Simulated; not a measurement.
# Ga3Mg3La3, a composed functional: a self-consistent calculation at fixed positions

Program: an electronic-structure code (development build), plane waves with its own PAW datasets. The cell is strained, with displaced atoms. It was generated, and needn't be a real material.

## Input

Lengths are in Å, energies in eV and positions fractional. Keys for the starting density, mixing and convergence are left out.

```yaml
crystal:
  lattice:
    - [7.706476, 0.122309, -0.013037]
    - [-3.747315, 6.204026, -0.06283]
    - [-0.007882, -0.048412, 4.609785]
  atoms:
    - { symbol: Ga, position: [0.329482, 0.666678, 0.491409] }
    - { symbol: Ga, position: [0.667481, 0.330451, 0.47764] }
    - { symbol: Ga, position: [0.008138, 0.010143, 0.001805] }
    - { symbol: Mg, position: [0.22024, 0.994488, 0.484238] }
    - { symbol: Mg, position: [0.758345, 0.749796, 0.489288] }
    - { symbol: Mg, position: [0.998896, 0.228945, 0.496141] }
    - { symbol: La, position: [0.582252, 0.999382, 0.003574] }
    - { symbol: La, position: [0.416017, 0.419637, 0.993995] }
    - { symbol: La, position: [0.009367, 0.589541, 0.021081] }
kpoints:
  mp_grid: { grid: [2, 2, 2], shift: [0, 0, 0] }
magnetization:
  spin_polarized: false
scf:
  occupations: { method: gaussian, width: 0.0726 }
hamiltonian:
  pseudopotentials: { kind: paw }
  xc:
    exchange: pbe
    correlation: pbe
    exx: { coeff: 0.412, omega: 0.307 }
basis:
  ecutwfc: 420
```

## Result

The hybrid ran on the mesh above. Its free energy and density were then corrected to a 3×3×4 mesh, by adding the change that a PBE run showed between the two meshes.

- Free energy: -35901.1738 eV per cell, -3989.0193 eV per atom (its zero depends on the PAW datasets)
- Valence electrons: 102
- k-points at the start of the run: 8
- Spin: not polarised

Electrons near each atom are the smooth valence density's integral over a sphere (radii in Å: Ga 1.40, Mg 1.40, La 1.40). The spheres may overlap, only waves up to 11 Å⁻¹ are summed, and the values aren't ionic charges.

| Atom | Electrons |
|---|---|
| Ga 1 | 12.05 |
| Ga 2 | 12.05 |
| Ga 3 | 12.09 |
| Mg 4 | 8.96 |
| Mg 5 | 8.97 |
| Mg 6 | 8.97 |
| La 7 | 8.17 |
| La 8 | 8.17 |
| La 9 | 8.17 |

Long-wave Fourier components of the smooth valence density, as its integral over the cell times exp(-iG·r), in electrons:

| h k l | d, Å | Re | Im |
|---|---|---|---|
| 1 0 0 | 6.659 | 5.16 | -1.11 |
| 1 -1 0 | 6.468 | 4.65 | 0.02 |
| 0 1 0 | 6.262 | 4.18 | -0.02 |
| 0 0 1 | 4.609 | -15.6 | -4.70 |
| 2 -1 0 | 3.852 | 18.4 | 2.54 |
| 1 0 -1 | 3.815 | 5.77 | -0.64 |
| 1 -1 1 | 3.769 | 5.22 | 1.86 |
| 1 0 1 | 3.765 | 7.07 | -1.24 |
| 0 1 -1 | 3.751 | 7.47 | -1.06 |
| 1 -1 -1 | 3.738 | 8.52 | -0.58 |
| 1 1 0 | 3.721 | 19.3 | -5.19 |
| 0 1 1 | 3.674 | 7.54 | -0.33 |
| 1 -2 0 | 3.621 | 16.6 | -3.11 |
| 2 0 0 | 3.330 | 1.74 | -3.51 |

This state isn't known to be the ground state.
